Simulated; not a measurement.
# Sr2V2O4, PBE +U: a self-consistent calculation at fixed positions

Program: an electronic-structure code (development build), plane waves with its own PAW datasets. The cell is a known structure type with other elements put in, at an estimated volume. It was generated, and needn't be a real material.

## Input

Lengths are in Å, energies in eV and positions fractional. Keys for the starting density, mixing and convergence are left out.

```yaml
crystal:
  lattice:
    - [3.990115, 3.990115, 0.0]
    - [3.990115, -3.990115, 0.0]
    - [0.0, 0.0, 3.473978]
  atoms:
    - { symbol: Sr, position: [0.0, 0.5, 0.5] }
    - { symbol: Sr, position: [0.5, 0.0, 0.5] }
    - { symbol: V, position: [0.0, 0.0, 0.0], spin: 2.0 }
    - { symbol: V, position: [0.5, 0.5, 0.0], spin: -2.0 }
    - { symbol: O, position: [0.25, 0.25, 0.0] }
    - { symbol: O, position: [0.75, 0.75, 0.0] }
    - { symbol: O, position: [0.25, 0.75, 0.0] }
    - { symbol: O, position: [0.75, 0.25, 0.0] }
kpoints:
  mp_grid: { grid: [3, 3, 5], shift: [0.0, 0.0, 0.5] }
magnetization:
  spin_polarized: true
scf:
  occupations: { method: fermi_dirac, width: 0.0154 }
hamiltonian:
  pseudopotentials: { kind: paw }
  xc: pbe
  hubbard:
    projectors: all-electron-ortho-atomic
    sites: [{ species: V, l: d, u_eff: 3.59 }, { species: O, l: p, u_eff: 0.0 }]
    v: [{ species: [V, O], l: [d, p], v: 0.53, r_cut: 2.394 }]
basis:
  ecutwfc: 420
```

## Result

- Free energy: -15187.1779 eV per cell, -1898.3972 eV per atom (its zero depends on the PAW datasets)
- Energy extrapolated to zero smearing: -15187.1771 eV per cell
- Valence electrons: 70
- k-points at the start of the run: 9
- Spin: collinear
- Total spin moment of the cell: about 0.4 μB

Electrons near each atom are the smooth valence density's integral over a sphere (radii in Å: Sr 1.40, V 1.40, O 0.95). The spheres may overlap, only waves up to 11 Å⁻¹ are summed, and the values aren't ionic charges. The spin moments are the program's own, from other spheres that don't overlap.

| Atom | Electrons | Spin moment, μB |
|---|---|---|
| Sr 1 | 8.14 | 0.01 |
| Sr 2 | 8.14 | 0.01 |
| V 3 | 12.60 | 1.86 |
| V 4 | 12.57 | -1.70 |
| O 5 | 5.73 | 0.00 |
| O 6 | 5.73 | 0.00 |
| O 7 | 5.73 | 0.00 |
| O 8 | 5.73 | 0.00 |

Long-wave Fourier components of the smooth valence density, as its integral over the cell times exp(-iG·r), in electrons:

| h k l | d, Å | Re | Im |
|---|---|---|---|
| 1 1 0 | 3.990 | 7.29 | 0.00 |
| 1 -1 0 | 3.990 | 7.29 | 0.00 |
| 0 0 1 | 3.474 | 26.8 | 0.00 |
| 0 1 1 | 2.958 | 0.07 | 0.00 |
| 0 1 -1 | 2.958 | 0.07 | 0.00 |
| 1 0 1 | 2.958 | 0.07 | 0.00 |
| 1 0 -1 | 2.958 | 0.07 | 0.00 |
| 0 2 0 | 2.821 | 7.19 | 0.00 |
| 2 0 0 | 2.821 | 7.19 | 0.00 |
| 1 1 1 | 2.620 | 22.7 | 0.00 |
| 1 1 -1 | 2.620 | 22.7 | 0.00 |
| 1 -1 1 | 2.620 | 22.7 | 0.00 |
| 1 -1 -1 | 2.620 | 22.7 | 0.00 |
| 1 2 0 | 2.524 | 0.03 | 0.00 |

This state isn't known to be the ground state.
